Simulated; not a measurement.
# S2Cu2Ca2N2, PBE: a self-consistent calculation at fixed positions

Program: an electronic-structure code (development build), plane waves with its own PAW datasets. The cell is a known structure type with other elements put in, at an estimated volume. It was generated, and needn't be a real material.

## Input

Lengths are in Å, energies in eV and positions fractional. Keys for the starting density, mixing and convergence are left out.

```yaml
crystal:
  lattice:
    - [3.899099, 0.0, 0.0]
    - [0.0, 3.899099, 0.0]
    - [0.0, 0.0, 8.297066]
  atoms:
    - { symbol: S, position: [0.25, 0.25, 0.67] }
    - { symbol: S, position: [0.75, 0.75, 0.33] }
    - { symbol: Cu, position: [0.25, 0.75, 0.5] }
    - { symbol: Cu, position: [0.75, 0.25, 0.5] }
    - { symbol: Ca, position: [0.25, 0.25, 0.1508] }
    - { symbol: Ca, position: [0.75, 0.75, 0.8492] }
    - { symbol: "N", position: [0.25, 0.75, 0.0] }
    - { symbol: "N", position: [0.75, 0.25, 0.0] }
kpoints:
  mp_grid: { grid: [5, 5, 2], shift: [0.0, 0.0, 0.0] }
magnetization:
  spin_polarized: false
scf:
  occupations: { method: fermi_dirac, width: 0.134 }
  lower_state_search: "off"
hamiltonian:
  pseudopotentials: { kind: paw }
  xc: pbe
basis:
  ecutwfc: 420
```

## Result

- Free energy: -19457.2304 eV per cell, -2432.1538 eV per atom (its zero depends on the PAW datasets)
- Energy extrapolated to zero smearing: -19457.0436 eV per cell
- Valence electrons: 80
- k-points at the start of the run: 12
- Spin: not polarised

Electrons near each atom are the smooth valence density's integral over a sphere (radii in Å: S 1.32, Cu 1.40, Ca 1.40, N 1.02). The spheres may overlap, only waves up to 11 Å⁻¹ are summed, and the values aren't ionic charges.

| Atom | Electrons |
|---|---|
| S 1 | 5.35 |
| S 2 | 5.35 |
| Cu 3 | 18.60 |
| Cu 4 | 18.60 |
| Ca 5 | 8.66 |
| Ca 6 | 8.66 |
| N 7 | 4.52 |
| N 8 | 4.52 |

Long-wave Fourier components of the smooth valence density, as its integral over the cell times exp(-iG·r), in electrons:

| h k l | d, Å | Re | Im |
|---|---|---|---|
| 0 0 1 | 8.297 | -21.4 | 0.00 |
| 0 0 2 | 4.149 | 32.3 | 0.00 |
| 0 1 1 | 3.529 | -4.54 | 0.00 |
| 0 1 -1 | 3.529 | 4.54 | 0.00 |
| 1 0 1 | 3.529 | -4.54 | 0.00 |
| 1 0 -1 | 3.529 | 4.54 | 0.00 |
| 0 1 2 | 2.841 | -14.2 | 0.00 |
| 0 1 -2 | 2.841 | 14.2 | 0.00 |
| 1 0 2 | 2.841 | -14.2 | 0.00 |
| 1 0 -2 | 2.841 | 14.2 | 0.00 |
| 0 0 3 | 2.766 | -27.6 | 0.00 |
| 1 1 0 | 2.757 | 19.3 | 0.00 |
| 1 -1 0 | 2.757 | -19.3 | 0.00 |
| 1 1 1 | 2.616 | -25.1 | 0.00 |

This state isn't known to be the ground state.
